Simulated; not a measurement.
# Co2Se2, PBE +U: a self-consistent calculation at fixed positions

Program: an electronic-structure code (development build), plane waves with its own PAW datasets. The cell is a known structure type with other elements put in, at an estimated volume. It was generated, and needn't be a real material.

## Input

Lengths are in Å, energies in eV and positions fractional. Keys for the starting density, mixing and convergence are left out.

```yaml
crystal:
  lattice:
    - [5.15859002, 2.57929501, 2.57929501]
    - [2.57929501, 5.15859002, 2.57929501]
    - [2.57929501, 2.57929501, 5.15859002]
  atoms:
    - { symbol: Co, position: [0.0, 0.0, 0.0], spin: 3.0 }
    - { symbol: Co, position: [0.5, 0.5, 0.5], spin: -3.0 }
    - { symbol: Se, position: [0.25, 0.25, 0.25] }
    - { symbol: Se, position: [0.75, 0.75, 0.75] }
kpoints:
  mp_grid: { grid: [6, 6, 6], shift: [0.5, 0.5, 0.5] }
magnetization:
  spin_polarized: true
scf:
  occupations: { method: fermi_dirac, width: 0.0894 }
hamiltonian:
  pseudopotentials: { kind: paw }
  xc: pbe
  hubbard:
    sites: [{ species: Co, l: d, u_eff: 3.82 }]
    projectors: all-electron-ortho-atomic
basis:
  ecutwfc: 420
```

## Result

- Free energy: -21187.4071 eV per cell, -5296.8518 eV per atom (its zero depends on the PAW datasets)
- Energy extrapolated to zero smearing: -21187.4061 eV per cell
- Valence electrons: 66
- k-points at the start of the run: 108 (the crystal's symmetry wasn't imposed)
- Spin: collinear
- Total spin moment of the cell: about 0.0 μB

Electrons near each atom are the smooth valence density's integral over a sphere (radii in Å: Co 1.39, Se 1.40). The spheres may overlap, only waves up to 11 Å⁻¹ are summed, and the values aren't ionic charges. The spin moments are the program's own, from other spheres that don't overlap.

| Atom | Electrons | Spin moment, μB |
|---|---|---|
| Co 1 | 16.23 | 2.38 |
| Co 2 | 16.23 | -2.38 |
| Se 3 | 15.24 | 0.00 |
| Se 4 | 15.24 | 0.00 |

Long-wave Fourier components of the smooth valence density, as the integral over the cell of the density times exp(-iG·r), in electrons:

| h k l | d, Å | Re | Im |
|---|---|---|---|
| 2 2 2 | 2.978 | 3.13 | 0.00 |
| 0 1 1 | 2.978 | 3.22 | 0.00 |
| 1 0 1 | 2.978 | 3.13 | 0.00 |
| 1 1 0 | 2.978 | 3.13 | 0.00 |
| 1 2 1 | 2.579 | 42.5 | 0.00 |
| 2 1 1 | 2.579 | 42.5 | 0.00 |
| 1 1 2 | 2.579 | 42.5 | 0.00 |
| 2 3 3 | 1.824 | 31.9 | 0.00 |
| 3 2 3 | 1.824 | 31.6 | 0.00 |
| 3 3 2 | 1.824 | 31.6 | 0.00 |
| 0 1 -1 | 1.824 | 31.6 | 0.00 |
| 1 0 -1 | 1.824 | 31.9 | 0.00 |
| 1 -1 0 | 1.824 | 31.9 | 0.00 |
| 1 3 2 | 1.555 | 3.31 | 0.00 |

This state isn't known to be the ground state.
